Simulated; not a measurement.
# Cd2In4S8, PBEsol: a self-consistent calculation at fixed positions

Program: an electronic-structure code (development build), plane waves with its own PAW datasets. The cell is a slab in vacuum. It was generated, and needn't be a real material.

## Input

Lengths are in Å, energies in eV and positions fractional. Keys for the starting density, mixing and convergence are left out.

```yaml
crystal:
  lattice:
    - [7.787291, 0.0, 0.0]
    - [3.799245, -6.735475, 0.0]
    - [0.0, 0.0, 16.705097]
  atoms:
    - { symbol: Cd, position: [0.103417, 0.082061, 0.099128] }
    - { symbol: Cd, position: [0.426958, 0.425487, 0.204828] }
    - { symbol: In, position: [0.9123, 0.940997, 0.341884] }
    - { symbol: In, position: [0.744381, 0.76181, 0.151599] }
    - { symbol: In, position: [0.405663, 0.938974, 0.34311] }
    - { symbol: In, position: [0.907723, 0.42561, 0.342102] }
    - { symbol: S, position: [0.612297, 0.597569, 0.254237] }
    - { symbol: S, position: [0.089439, 0.08702, 0.256686] }
    - { symbol: S, position: [0.0472, 0.610455, 0.254326] }
    - { symbol: S, position: [0.899189, 0.463333, 0.049092] }
    - { symbol: S, position: [0.412438, 0.428534, 0.045272] }
    - { symbol: S, position: [0.909344, 0.911441, 0.051678] }
    - { symbol: S, position: [0.585002, 0.079726, 0.255741] }
    - { symbol: S, position: [0.456454, 0.889013, 0.051637] }
kpoints:
  mp_grid: { grid: [3, 3, 1], shift: [0.5, 0.0, 0.0] }
magnetization:
  spin_polarized: false
scf:
  occupations: { method: cold, width: 0.1381 }
  lower_state_search: "off"
hamiltonian:
  pseudopotentials: { kind: paw }
  xc: pbesol
basis:
  ecutwfc: 420
```

## Result

- Free energy: -45546.1023 eV per cell, -3253.2930 eV per atom (its zero depends on the PAW datasets)
- Energy extrapolated to zero smearing: -45546.0774 eV per cell
- Valence electrons: 140
- k-points at the start of the run: 5
- Spin: not polarised

Electrons near each atom are the smooth valence density's integral over a sphere (radii in Å: Cd 1.40, In 1.40, S 1.32). The spheres may overlap, only waves up to 11 Å⁻¹ are summed, and the values aren't ionic charges.

| Atom | Electrons |
|---|---|
| Cd 1 | 18.66 |
| Cd 2 | 18.69 |
| In 3 | 11.35 |
| In 4 | 11.38 |
| In 5 | 11.36 |
| In 6 | 11.38 |
| S 7 | 5.31 |
| S 8 | 5.26 |
| S 9 | 5.23 |
| S 10 | 4.95 |
| S 11 | 4.79 |
| S 12 | 4.97 |
| S 13 | 5.28 |
| S 14 | 5.03 |

Long-wave Fourier components of the smooth valence density, as its integral over the cell times exp(-iG·r), in electrons:

| h k l | d, Å | Re | Im |
|---|---|---|---|
| 0 0 1 | 16.705 | 29.7 | -103 |
| 0 0 2 | 8.352 | -31.9 | -17.5 |
| 1 0 0 | 6.783 | 7.59 | 1.56 |
| 0 1 0 | 6.736 | 10.8 | 1.10 |
| 1 1 0 | 6.701 | -1.53 | -11.9 |
| 1 0 1 | 6.284 | 2.95 | -7.47 |
| 1 0 -1 | 6.284 | -1.33 | -4.72 |
| 0 1 1 | 6.247 | 2.01 | -6.29 |
| 0 1 -1 | 6.247 | 0.56 | 1.61 |
| 1 1 1 | 6.219 | -0.47 | -1.68 |
| 1 1 -1 | 6.219 | 8.51 | -3.77 |
| 0 0 3 | 5.568 | 16.3 | -9.75 |
| 1 0 2 | 5.265 | 4.16 | 1.35 |
| 1 0 -2 | 5.265 | 20.2 | -7.17 |

This state isn't known to be the ground state.
